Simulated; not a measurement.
# Cd2In4S8, PBE: a self-consistent calculation at fixed positions

Program: an electronic-structure code (development build), plane waves with its own PAW datasets. The cell is a slab in vacuum. It was generated, and needn't be a real material.

## Input

Lengths are in Å, energies in eV and positions fractional. Keys for the starting density, mixing and convergence are left out.

```yaml
crystal:
  lattice:
    - [7.508151, 0.0, 0.0]
    - [3.791579, 6.801921, 0.0]
    - [0.0, 0.0, 17.385383]
  atoms:
    - { symbol: Cd, position: [0.087761, 0.081146, 0.088666] }
    - { symbol: Cd, position: [0.41394, 0.459663, 0.180674] }
    - { symbol: In, position: [0.910491, 0.92574, 0.321468] }
    - { symbol: In, position: [0.741069, 0.743642, 0.125915] }
    - { symbol: In, position: [0.883946, 0.456536, 0.311456] }
    - { symbol: In, position: [0.426421, 0.907081, 0.32528] }
    - { symbol: S, position: [0.560918, 0.632613, 0.22984] }
    - { symbol: S, position: [0.091247, 0.093225, 0.23691] }
    - { symbol: S, position: [0.606897, 0.080538, 0.24587] }
    - { symbol: S, position: [0.432237, 0.929775, 0.042498] }
    - { symbol: S, position: [0.463584, 0.401906, 0.038904] }
    - { symbol: S, position: [0.866842, 0.927975, 0.051999] }
    - { symbol: S, position: [0.018849, 0.611267, 0.232776] }
    - { symbol: S, position: [0.934907, 0.416177, 0.036481] }
kpoints:
  mp_grid: { grid: [3, 3, 1], shift: [0.0, 0.5, 0.0] }
magnetization:
  spin_polarized: false
scf:
  occupations: { method: fermi_dirac }
  lower_state_search: "off"
hamiltonian:
  pseudopotentials: { kind: paw }
  xc: pbe
basis:
  ecutwfc: 420
```

## Result

- Free energy: -46114.7040 eV per cell, -3293.9074 eV per atom (its zero depends on the PAW datasets)
- Energy extrapolated to zero smearing: -46114.4400 eV per cell
- Valence electrons: 140
- k-points at the start of the run: 5
- Spin: not polarised

Electrons near each atom are the smooth valence density's integral over a sphere (radii in Å: Cd 1.40, In 1.40, S 1.32). The spheres may overlap, only waves up to 11 Å⁻¹ are summed, and the values aren't ionic charges.

| Atom | Electrons |
|---|---|
| Cd 1 | 18.82 |
| Cd 2 | 18.78 |
| In 3 | 11.40 |
| In 4 | 11.44 |
| In 5 | 11.45 |
| In 6 | 11.36 |
| S 7 | 5.50 |
| S 8 | 5.22 |
| S 9 | 5.27 |
| S 10 | 5.14 |
| S 11 | 4.88 |
| S 12 | 5.10 |
| S 13 | 5.38 |
| S 14 | 5.04 |

Long-wave Fourier components of the smooth valence density, as its integral over the cell times exp(-iG·r), in electrons:

| h k l | d, Å | Re | Im |
|---|---|---|---|
| 0 0 1 | 17.385 | 42.7 | -101 |
| 0 0 2 | 8.693 | -29.6 | -30.6 |
| 0 1 0 | 6.802 | 8.58 | 6.85 |
| 1 1 0 | 6.589 | 1.19 | -13.9 |
| 1 0 0 | 6.558 | 6.16 | 5.20 |
| 0 1 1 | 6.334 | 9.23 | -7.64 |
| 0 1 -1 | 6.334 | -6.84 | -4.31 |
| 1 1 1 | 6.161 | -0.82 | -5.64 |
| 1 1 -1 | 6.161 | 12.2 | -3.74 |
| 1 0 1 | 6.136 | 6.89 | -6.06 |
| 1 0 -1 | 6.136 | -2.69 | -3.46 |
| 0 0 3 | 5.795 | 13.2 | -7.04 |
| 0 1 2 | 5.357 | 6.25 | -1.24 |
| 0 1 -2 | 5.357 | 18.1 | -14.6 |

This state isn't known to be the ground state.
